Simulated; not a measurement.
# O12Ba4B4Ca2, a composed functional: a self-consistent calculation at fixed positions

Program: an electronic-structure code (development build), plane waves with its own PAW datasets. The cell is a slab in vacuum. It was generated, and needn't be a real material.

## Input

Lengths are in Å, energies in eV and positions fractional. Keys for the starting density, mixing and convergence are left out.

```yaml
crystal:
  lattice:
    - [5.401724, 0.0, 0.0]
    - [0.168012, 6.36214, 0.0]
    - [0.0, 0.0, 23.94805675]
  atoms:
    - { symbol: O, position: [0.998398, 0.57017, 0.46297276] }
    - { symbol: O, position: [0.498688, 0.229575, 0.63216091] }
    - { symbol: O, position: [0.340373, 0.985594, 0.42840655] }
    - { symbol: O, position: [0.849995, 0.64398, 0.59784237] }
    - { symbol: Ba, position: [0.647332, 0.250937, 0.36403216] }
    - { symbol: Ba, position: [0.15279, 0.904556, 0.53259987] }
    - { symbol: Ba, position: [0.184813, 0.630224, 0.35493485] }
    - { symbol: Ba, position: [0.704597, 0.2901, 0.52782014] }
    - { symbol: O, position: [0.423754, 0.489107, 0.44736205] }
    - { symbol: O, position: [0.914024, 0.164903, 0.61697723] }
    - { symbol: O, position: [0.144346, 0.203915, 0.36661671] }
    - { symbol: O, position: [0.64914, 0.866799, 0.53529357] }
    - { symbol: O, position: [0.91975, 0.049716, 0.44041459] }
    - { symbol: O, position: [0.429573, 0.725337, 0.61034128] }
    - { symbol: O, position: [0.688403, 0.672328, 0.3550555] }
    - { symbol: O, position: [0.207067, 0.338577, 0.52378597] }
    - { symbol: B, position: [0.204777, 0.458697, 0.47724172] }
    - { symbol: B, position: [0.708521, 0.128779, 0.64506515] }
    - { symbol: B, position: [0.130122, 0.084203, 0.41404822] }
    - { symbol: B, position: [0.644938, 0.742174, 0.58388554] }
    - { symbol: Ca, position: [0.678612, 0.769949, 0.44588434] }
    - { symbol: Ca, position: [0.179278, 0.438849, 0.61460588] }
kpoints:
  mp_grid: { grid: [4, 3, 1], shift: [0.0, 0.0, 0.0] }
magnetization:
  spin_polarized: false
scf:
  occupations: { method: fermi_dirac }
  lower_state_search: "off"
hamiltonian:
  pseudopotentials: { kind: paw }
  xc: { exchange: { pbe: 0.63, slater: 0.37 }, correlation: pbe }
efield:
  axis: 3
  dipole_correction: true
  amplitude: -0.212
basis:
  ecutwfc: 420
```

## Result

- Free energy: -34391.5391 eV per cell, -1563.2518 eV per atom (its zero depends on the PAW datasets)
- Energy extrapolated to zero smearing: -34391.5183 eV per cell
- Valence electrons: 144
- k-points at the start of the run: 7
- Spin: not polarised

Electrons near each atom are the smooth valence density's integral over a sphere (radii in Å: O 0.95, Ba 1.40, B 1.15, Ca 1.40). The spheres may overlap, only waves up to 11 Å⁻¹ are summed, and the values aren't ionic charges.

| Atom | Electrons |
|---|---|
| O 1 | 5.88 |
| O 2 | 5.82 |
| O 3 | 5.89 |
| O 4 | 5.90 |
| Ba 5 | 7.39 |
| Ba 6 | 7.44 |
| Ba 7 | 7.38 |
| Ba 8 | 7.44 |
| O 9 | 5.83 |
| O 10 | 5.84 |
| O 11 | 5.83 |
| O 12 | 5.85 |
| O 13 | 5.92 |
| O 14 | 5.86 |
| O 15 | 5.53 |
| O 16 | 5.89 |
| B 17 | 5.54 |
| B 18 | 4.61 |
| B 19 | 5.91 |
| B 20 | 5.83 |
| Ca 21 | 8.91 |
| Ca 22 | 8.72 |

Long-wave Fourier components of the smooth valence density, as the integral over the cell of the density times exp(-iG·r), in electrons:

| h k l | d, Å | Re | Im |
|---|---|---|---|
| 0 0 1 | 23.948 | -118 | -5.64 |
| 0 0 2 | 11.974 | 57.2 | 5.10 |
| 0 0 3 | 7.983 | 2.46 | 0.42 |
| 0 1 0 | 6.362 | -7.10 | -1.19 |
| 0 1 1 | 6.149 | 8.71 | -1.01 |
| 0 1 -1 | 6.149 | 0.01 | -0.54 |
| 0 0 4 | 5.987 | -31.3 | -3.37 |
| 0 1 2 | 5.618 | -3.53 | 7.62 |
| 0 1 -2 | 5.618 | 6.60 | 2.54 |
| 1 0 0 | 5.400 | 0.07 | 0.79 |
| 1 0 1 | 5.268 | -2.22 | -1.65 |
| 1 0 -1 | 5.268 | 0.33 | 0.33 |
| 0 1 3 | 4.975 | -3.48 | -13.8 |
| 0 1 -3 | 4.975 | -7.79 | -2.33 |

This state isn't known to be the ground state.
